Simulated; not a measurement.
# Ir4Sb4S4, a composed functional: a self-consistent calculation at fixed positions

Program: an electronic-structure code (development build), plane waves with its own PAW datasets. The cell is a slab in vacuum. It was generated, and needn't be a real material.

## Input

Lengths are in Å, energies in eV and positions fractional. Keys for the starting density, mixing and convergence are left out.

```yaml
crystal:
  lattice:
    - [5.997385, 0.0, 0.0]
    - [0.16823, -5.793366, 0.0]
    - [0.0, 0.0, 21.61722272]
  atoms:
    - { symbol: Ir, position: [0.973599, 0.006426, 0.44189851] }
    - { symbol: Ir, position: [0.033595, 0.482675, 0.57042538] }
    - { symbol: Ir, position: [0.52939, 0.520766, 0.43202936] }
    - { symbol: Ir, position: [0.519417, 0.973234, 0.56746721] }
    - { symbol: Sb, position: [0.425728, 0.388075, 0.54657073] }
    - { symbol: Sb, position: [0.656208, 0.846572, 0.47469322] }
    - { symbol: Sb, position: [0.153199, 0.870282, 0.53197646] }
    - { symbol: Sb, position: [0.887476, 0.370866, 0.46863171] }
    - { symbol: S, position: [0.668902, 0.635752, 0.60663944] }
    - { symbol: S, position: [0.37834, 0.134509, 0.393205] }
    - { symbol: S, position: [0.899652, 0.123153, 0.606795] }
    - { symbol: S, position: [0.134951, 0.635601, 0.40493603] }
kpoints:
  mp_grid: { grid: [3, 3, 1], shift: [0.5, 0.0, 0.0] }
magnetization:
  spin_polarized: false
scf:
  occupations: { method: fermi_dirac }
  lower_state_search: "off"
hamiltonian:
  pseudopotentials: { kind: paw }
  xc: { exchange: r2scan, correlation: pbe }
efield:
  axis: 3
  dipole_correction: true
  amplitude: -0.169
basis:
  ecutwfc: 500
```

## Result

- Free energy: -77401.9428 eV per cell, -6450.1619 eV per atom (its zero depends on the PAW datasets)
- Energy extrapolated to zero smearing: -77401.9396 eV per cell
- Valence electrons: 152
- k-points at the start of the run: 5
- Spin: not polarised

Electrons near each atom are the smooth valence density's integral over a sphere (radii in Å: Ir 1.40, Sb 1.40, S 1.32). The spheres may overlap, only waves up to 11 Å⁻¹ are summed, and the values aren't ionic charges.

| Atom | Electrons |
|---|---|
| Ir 1 | 16.74 |
| Ir 2 | 16.36 |
| Ir 3 | 16.36 |
| Ir 4 | 16.58 |
| Sb 5 | 13.41 |
| Sb 6 | 14.06 |
| Sb 7 | 13.55 |
| Sb 8 | 13.76 |
| S 9 | 5.55 |
| S 10 | 5.18 |
| S 11 | 5.39 |
| S 12 | 5.38 |

Long-wave Fourier components of the smooth valence density, as its integral over the cell times exp(-iG·r), in electrons:

| h k l | d, Å | Re | Im |
|---|---|---|---|
| 0 0 1 | 21.617 | -138 | 3.49 |
| 0 0 2 | 10.809 | 101 | -5.44 |
| 0 0 3 | 7.206 | -54.5 | 5.11 |
| 1 0 0 | 5.995 | -0.37 | 6.55 |
| 0 1 0 | 5.793 | -2.01 | 4.58 |
| 1 0 1 | 5.777 | 0.95 | -6.42 |
| 1 0 -1 | 5.777 | -0.88 | -6.01 |
| 0 1 1 | 5.596 | 1.71 | -4.69 |
| 0 1 -1 | 5.596 | 1.23 | -4.64 |
| 0 0 4 | 5.404 | 11.5 | -2.87 |
| 1 0 2 | 5.242 | -3.92 | 6.81 |
| 1 0 -2 | 5.242 | 5.63 | 3.98 |
| 0 1 2 | 5.106 | -0.56 | 4.79 |
| 0 1 -2 | 5.106 | 0.72 | 4.81 |

This state isn't known to be the ground state.
